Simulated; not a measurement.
# Ba2Ge2Ag4Se8, r2SCAN: a self-consistent calculation at fixed positions

Program: an electronic-structure code (development build), plane waves with its own PAW datasets. The cell is a slab in vacuum. It was generated, and needn't be a real material.

## Input

Lengths are in Å, energies in eV and positions fractional. Keys for the starting density, mixing and convergence are left out.

```yaml
crystal:
  lattice:
    - [6.343804, 0.0, 0.0]
    - [-1.108856, -6.363187, 0.0]
    - [0.0, 0.0, 26.99001786]
  atoms:
    - { symbol: Ba, position: [0.379772, 0.60378, 0.46014479] }
    - { symbol: Ba, position: [0.875017, 0.156449, 0.64872679] }
    - { symbol: Ge, position: [0.843919, 0.108872, 0.45683036] }
    - { symbol: Ge, position: [0.401542, 0.612258, 0.6451226] }
    - { symbol: Ag, position: [0.850932, 0.561662, 0.36609786] }
    - { symbol: Ag, position: [0.304173, 0.032809, 0.55581736] }
    - { symbol: Ag, position: [0.439597, 0.143967, 0.36008122] }
    - { symbol: Ag, position: [0.927314, 0.641348, 0.55828405] }
    - { symbol: Se, position: [0.205945, 0.429404, 0.34843429] }
    - { symbol: Se, position: [0.715194, 0.926276, 0.53009025] }
    - { symbol: Se, position: [0.25798, 0.077417, 0.47845177] }
    - { symbol: Se, position: [0.717122, 0.610125, 0.64868073] }
    - { symbol: Se, position: [0.817874, 0.464573, 0.45572704] }
    - { symbol: Se, position: [0.316787, 0.994159, 0.65156571] }
    - { symbol: Se, position: [0.692306, 0.963967, 0.38819626] }
    - { symbol: Se, position: [0.181169, 0.458213, 0.57450623] }
kpoints:
  mp_grid: { grid: [3, 3, 1], shift: [0.0, 0.5, 0.0] }
magnetization:
  spin_polarized: false
scf:
  occupations: { method: fermi_dirac }
hamiltonian:
  pseudopotentials: { kind: paw }
  xc: r2scan
basis:
  ecutwfc: 500
```

## Result

- Free energy: -94781.5690 eV per cell, -5923.8481 eV per atom (its zero depends on the PAW datasets)
- Energy extrapolated to zero smearing: -94781.4500 eV per cell
- Valence electrons: 252
- k-points at the start of the run: 5
- Spin: not polarised

Electrons near each atom are the smooth valence density's integral over a sphere (radii in Å: Ba 1.40, Ge 1.40, Ag 1.40, Se 1.40). The spheres may overlap, only waves up to 11 Å⁻¹ are summed, and the values aren't ionic charges.

| Atom | Electrons |
|---|---|
| Ba 1 | 7.34 |
| Ba 2 | 7.31 |
| Ge 3 | 13.11 |
| Ge 4 | 13.26 |
| Ag 5 | 17.96 |
| Ag 6 | 18.34 |
| Ag 7 | 18.12 |
| Ag 8 | 18.27 |
| Se 9 | 14.95 |
| Se 10 | 15.12 |
| Se 11 | 15.33 |
| Se 12 | 15.42 |
| Se 13 | 15.16 |
| Se 14 | 15.04 |
| Se 15 | 15.33 |
| Se 16 | 15.32 |

Long-wave Fourier components of the smooth valence density, as its integral over the cell times exp(-iG·r), in electrons:

| h k l | d, Å | Re | Im |
|---|---|---|---|
| 0 0 1 | 26.990 | -198 | 3.41 |
| 0 0 2 | 13.495 | 76.1 | -3.78 |
| 0 0 3 | 8.997 | 30.1 | 3.16 |
| 0 0 4 | 6.747 | -59.5 | -6.66 |
| 0 1 0 | 6.363 | 0.99 | 0.93 |
| 1 0 0 | 6.250 | -1.49 | 1.89 |
| 0 1 1 | 6.193 | -30.3 | 2.12 |
| 0 1 -1 | 6.193 | 17.5 | -3.62 |
| 1 0 1 | 6.088 | 8.58 | -6.98 |
| 1 0 -1 | 6.088 | -17.5 | -1.09 |
| 0 1 2 | 5.755 | 50.1 | -0.48 |
| 0 1 -2 | 5.755 | -13.9 | 0.22 |
| 1 0 2 | 5.671 | -8.31 | 7.95 |
| 1 0 -2 | 5.671 | 41.9 | 7.00 |

This state isn't known to be the ground state.
